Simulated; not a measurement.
# CoBrO2, a composed functional: a self-consistent calculation at fixed positions

Program: an electronic-structure code (development build), plane waves with its own PAW datasets. The cell is a known structure type with other elements put in, at an estimated volume. It was generated, and needn't be a real material.

## Input

Lengths are in Å, energies in eV and positions fractional. Keys for the starting density, mixing and convergence are left out.

```yaml
crystal:
  lattice:
    - [1.56075232, 2.70330205, 0.0]
    - [-1.56075232, 2.70330205, 0.0]
    - [0.0, -1.80219808, 5.6854236]
  atoms:
    - { symbol: Co, position: [0.5, 0.5, 0.5], spin: 3.0 }
    - { symbol: Br, position: [0.0, 0.0, 0.0], spin: 0.0 }
    - { symbol: O, position: [0.235, 0.235, 0.705], spin: 0.0 }
    - { symbol: O, position: [0.765, 0.765, 0.295], spin: 0.0 }
kpoints:
  mp_grid: { grid: [7, 7, 3], shift: [0, 0, 0] }
magnetization:
  spin_polarized: true
scf:
  occupations: { method: gaussian, width: 0.0434 }
hamiltonian:
  pseudopotentials: { kind: paw }
  xc:
    exchange: pbe
    correlation: pbe
    exx: [{ coeff: 0.31, omega: 0.788 }, { coeff: 0.041 }]
basis:
  ecutwfc: 420
```

## Result

- Free energy: -9037.4220 eV per cell, -2259.3555 eV per atom (its zero depends on the PAW datasets)
- Energy extrapolated to zero smearing: -9037.4219 eV per cell
- Valence electrons: 36
- k-points at the start of the run: 44
- Spin: collinear
- Total spin moment of the cell: about 0.0 μB

Electrons near each atom are the smooth valence density's integral over a sphere (radii in Å: Co 1.39, Br 1.40, O 0.95). The spheres may overlap, only waves up to 11 Å⁻¹ are summed, and the values aren't ionic charges. The spin moments are the program's own, from other spheres that don't overlap.

| Atom | Electrons | Spin moment, μB |
|---|---|---|
| Co 1 | 16.29 | 2.47 |
| Br 2 | 5.83 | -1.08 |
| O 3 | 5.56 | -0.59 |
| O 4 | 5.56 | -0.59 |

Long-wave Fourier components of the smooth valence density, as its integral over the cell times exp(-iG·r), in electrons:

| h k l | d, Å | Re | Im |
|---|---|---|---|
| 0 0 1 | 5.685 | -13.0 | 0.00 |
| 0 0 2 | 2.843 | 7.35 | 0.00 |
| 1 1 -1 | 2.670 | -8.75 | 0.00 |
| 0 1 0 | 2.670 | -8.75 | 0.00 |
| 1 0 0 | 2.670 | -8.75 | 0.00 |
| 0 1 -1 | 2.577 | 5.66 | 0.00 |
| 1 0 -1 | 2.577 | 5.66 | 0.00 |
| 1 1 0 | 2.577 | 5.65 | 0.00 |
| 0 1 1 | 2.283 | 18.5 | 0.00 |
| 1 0 1 | 2.283 | 18.5 | 0.00 |
| 1 1 -2 | 2.283 | 18.5 | 0.00 |
| 0 1 -2 | 2.119 | -6.16 | 0.00 |
| 1 0 -2 | 2.119 | -6.16 | 0.00 |
| 1 1 1 | 2.119 | -6.16 | 0.00 |

This state isn't known to be the ground state.
